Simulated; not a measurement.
# Cl8Bi4, a composed functional: a self-consistent calculation at fixed positions

Program: an electronic-structure code (development build), plane waves with its own PAW datasets. The cell is a known structure type with other elements put in, then strained and with its atoms displaced. It was generated, and needn't be a real material.

## Input

Lengths are in Å, energies in eV and positions fractional. Keys for the starting density, mixing and convergence are left out.

```yaml
crystal:
  lattice:
    - [7.935436, -0.08679, -0.350522]
    - [-0.04474, 3.964908, 0.004848]
    - [-0.451878, 0.012123, 10.618847]
  atoms:
    - { symbol: Cl, position: [0.808651, 0.242002, 0.950643] }
    - { symbol: Cl, position: [0.679926, 0.729205, 0.448249] }
    - { symbol: Cl, position: [0.333195, 0.243306, 0.552046] }
    - { symbol: Cl, position: [0.172245, 0.735333, 0.058221] }
    - { symbol: Bi, position: [0.139854, 0.240074, 0.865584] }
    - { symbol: Bi, position: [0.352974, 0.726704, 0.367347] }
    - { symbol: Bi, position: [0.630332, 0.25994, 0.637554] }
    - { symbol: Bi, position: [0.861062, 0.7401, 0.133087] }
    - { symbol: Cl, position: [0.51551, 0.247273, 0.190592] }
    - { symbol: Cl, position: [0.97765, 0.741359, 0.693865] }
    - { symbol: Cl, position: [0.017105, 0.233339, 0.301173] }
    - { symbol: Cl, position: [0.482984, 0.729188, 0.80594] }
kpoints:
  mp_grid: { grid: [3, 5, 2], shift: [0.5, 0.5, 0.5] }
magnetization:
  spin_polarized: false
scf:
  occupations: { method: fermi_dirac, width: 0.0739 }
  lower_state_search: "off"
hamiltonian:
  pseudopotentials: { kind: paw }
  xc: { exchange: r2scan, correlation: pbesol }
basis:
  ecutwfc: 500
```

## Result

- Free energy: -58401.8494 eV per cell, -4866.8208 eV per atom (its zero depends on the PAW datasets)
- Energy extrapolated to zero smearing: -58401.7670 eV per cell
- Valence electrons: 116
- k-points at the start of the run: 15
- Spin: not polarised

Electrons near each atom are the smooth valence density's integral over a sphere (radii in Å: Cl 1.28, Bi 1.40). The spheres may overlap, only waves up to 11 Å⁻¹ are summed, and the values aren't ionic charges.

| Atom | Electrons |
|---|---|
| Cl 1 | 6.23 |
| Cl 2 | 6.23 |
| Cl 3 | 6.30 |
| Cl 4 | 6.23 |
| Bi 5 | 12.54 |
| Bi 6 | 12.56 |
| Bi 7 | 12.60 |
| Bi 8 | 12.53 |
| Cl 9 | 6.16 |
| Cl 10 | 6.18 |
| Cl 11 | 6.19 |
| Cl 12 | 6.17 |

Long-wave Fourier components of the smooth valence density, as its integral over the cell times exp(-iG·r), in electrons:

| h k l | d, Å | Re | Im |
|---|---|---|---|
| 0 0 1 | 10.589 | 0.49 | 0.01 |
| 1 0 0 | 7.912 | -0.83 | -0.23 |
| 1 0 -1 | 6.619 | 23.6 | 2.34 |
| 1 0 1 | 6.090 | 22.0 | -0.62 |
| 0 0 2 | 5.294 | -5.29 | -0.80 |
| 1 0 -2 | 4.587 | -23.5 | 0.03 |
| 1 0 2 | 4.234 | 21.6 | 0.81 |
| 0 1 0 | 3.964 | -2.97 | -0.17 |
| 2 0 0 | 3.956 | 0.30 | -0.23 |
| 2 0 -1 | 3.816 | -20.2 | -2.36 |
| 0 1 1 | 3.714 | 18.1 | 0.09 |
| 0 1 -1 | 3.711 | -15.6 | -1.13 |
| 2 0 1 | 3.605 | 18.5 | 0.30 |
| 1 -1 0 | 3.576 | 2.08 | -2.00 |

This state isn't known to be the ground state.
